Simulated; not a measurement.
# YbNi2O4, r2SCAN with spin-orbit coupling: a self-consistent calculation at fixed positions

Program: an electronic-structure code (development build), plane waves with its own PAW datasets. The cell is a known structure type with other elements put in, at an estimated volume. It was generated, and needn't be a real material.

## Input

Lengths are in Å, energies in eV and positions fractional. Keys for the starting density, mixing and convergence are left out.

```yaml
crystal:
  lattice:
    - [3.430635, 0.0, 0.0]
    - [-1.715318, 2.971019, 0.0]
    - [-1.715318, 0.990336, 8.292436]
  atoms:
    - { symbol: Yb, position: [0.0, 0.0, 0.0] }
    - { symbol: Ni, position: [0.215, 0.785, 0.645] }
    - { symbol: Ni, position: [0.785, 0.215, 0.355] }
    - { symbol: O, position: [0.2925, 0.7075, 0.8775] }
    - { symbol: O, position: [0.7075, 0.2925, 0.1225] }
    - { symbol: O, position: [0.1292, 0.8708, 0.3876] }
    - { symbol: O, position: [0.8708, 0.1292, 0.6124] }
kpoints:
  mp_grid: { grid: [6, 6, 2], shift: [0.0, 0.0, 0.0] }
magnetization:
  noncollinear: true
  spin_orbit: true
scf:
  occupations: { method: fermi_dirac, width: 0.0271 }
hamiltonian:
  pseudopotentials: { kind: paw_fr }
  xc: r2scan
basis:
  ecutwfc: 500
```

## Result

- Free energy: -27744.9493 eV per cell, -3963.5642 eV per atom (its zero depends on the PAW datasets)
- Energy extrapolated to zero smearing: -27744.9343 eV per cell
- Valence electrons: 84
- k-points at the start of the run: 26
- Spin: spinor wavefunctions, with every site's spin moment under 0.01 μB

Electrons near each atom are the smooth valence density's integral over a sphere (radii in Å: Yb 1.40, Ni 1.38, O 0.95). The spheres may overlap, only waves up to 11 Å⁻¹ are summed, and the values aren't ionic charges.

| Atom | Electrons |
|---|---|
| Yb 1 | 22.24 |
| Ni 2 | 17.75 |
| Ni 3 | 17.75 |
| O 4 | 5.76 |
| O 5 | 5.76 |
| O 6 | 5.60 |
| O 7 | 5.60 |

Long-wave Fourier components of the smooth valence density, as its integral over the cell times exp(-iG·r), in electrons:

| h k l | d, Å | Re | Im |
|---|---|---|---|
| 0 0 1 | 8.292 | 0.98 | 0.00 |
| 0 0 2 | 4.146 | 13.5 | 0.00 |
| 1 0 0 | 2.950 | 25.7 | 0.00 |
| 1 -1 -1 | 2.950 | 25.7 | 0.00 |
| 0 1 0 | 2.950 | 25.7 | 0.00 |
| 1 0 -1 | 2.890 | -16.0 | 0.00 |
| 1 -1 0 | 2.890 | -16.0 | 0.00 |
| 0 1 1 | 2.890 | -16.0 | 0.00 |
| 0 0 3 | 2.764 | 38.0 | 0.00 |
| 1 -1 -2 | 2.681 | 27.3 | 0.00 |
| 0 1 -1 | 2.681 | 27.3 | 0.00 |
| 1 0 1 | 2.681 | 27.3 | 0.00 |
| 0 1 2 | 2.551 | 24.2 | 0.00 |
| 1 0 -2 | 2.551 | 24.2 | 0.00 |

A later search on this cell and these settings reached a state 154 meV per atom lower, so the state above isn't the ground state.
